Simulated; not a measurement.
# N2Nb2Cr2, r2SCAN: a self-consistent calculation at fixed positions

Program: an electronic-structure code (development build), plane waves with its own PAW datasets. The cell is strained, with displaced atoms. It was generated, and needn't be a real material.

## Input

Lengths are in Å, energies in eV and positions fractional. Keys for the starting density, mixing and convergence are left out.

```yaml
crystal:
  lattice:
    - [3.091262, -0.004033, -0.02453]
    - [-0.004033, 3.105468, -0.084302]
    - [-0.059697, -0.205161, 7.262167]
  atoms:
    - { symbol: "N", position: [0.046619, 0.470363, 0.341735] }
    - { symbol: "N", position: [0.475777, 0.027249, 0.64538] }
    - { symbol: Nb, position: [0.039262, 0.520877, 0.669952] }
    - { symbol: Nb, position: [0.434019, 0.011925, 0.336896] }
    - { symbol: Cr, position: [0.996539, 0.502309, 0.087198] }
    - { symbol: Cr, position: [0.466977, 0.999413, 0.907202] }
kpoints:
  mp_grid: { grid: [6, 6, 3], shift: [0.0, 0.0, 0.5] }
magnetization:
  spin_polarized: true
  magnetic_field: -5.18
scf:
  occupations: { method: fermi_dirac, width: 0.0416 }
hamiltonian:
  pseudopotentials: { kind: paw }
  xc: r2scan
basis:
  ecutwfc: 500
```

## Result

- Free energy: -16665.7379 eV per cell, -2777.6230 eV per atom (its zero depends on the PAW datasets)
- Energy extrapolated to zero smearing: -16665.7313 eV per cell
- Valence electrons: 64
- k-points at the start of the run: 56
- Spin: collinear
- Total spin moment of the cell: about -0.2 μB

Electrons near each atom are the smooth valence density's integral over a sphere (radii in Å: N 1.02, Nb 1.40, Cr 1.40). The spheres may overlap, only waves up to 11 Å⁻¹ are summed, and the values aren't ionic charges. The spin moments are the program's own, from other spheres that don't overlap.

| Atom | Electrons | Spin moment, μB |
|---|---|---|
| N 1 | 5.29 | 0.00 |
| N 2 | 5.19 | 0.01 |
| Nb 3 | 11.72 | -0.20 |
| Nb 4 | 11.95 | 0.13 |
| Cr 5 | 13.95 | -1.43 |
| Cr 6 | 13.93 | 1.36 |

Long-wave Fourier components of the smooth valence density, as the integral over the cell of the density times exp(-iG·r), in electrons:

| h k l | d, Å | Re | Im |
|---|---|---|---|
| 0 0 1 | 7.253 | 5.11 | 0.42 |
| 0 0 2 | 3.627 | -1.69 | 0.47 |
| 0 1 0 | 3.102 | 0.06 | -0.67 |
| 1 0 0 | 3.091 | 0.48 | -7.99 |
| 0 1 -1 | 2.911 | 0.55 | -3.16 |
| 1 0 -1 | 2.860 | 0.79 | 5.85 |
| 1 0 1 | 2.827 | 0.54 | -2.81 |
| 0 1 1 | 2.796 | -1.80 | 4.61 |
| 0 1 -2 | 2.425 | -0.72 | -17.8 |
| 0 0 3 | 2.418 | 13.4 | -0.12 |
| 1 0 -2 | 2.372 | -3.04 | 18.5 |
| 1 0 2 | 2.334 | 2.40 | -15.3 |
| 0 1 2 | 2.295 | 1.18 | 17.1 |
| 1 -1 0 | 2.193 | -27.0 | -2.93 |

This state isn't known to be the ground state.
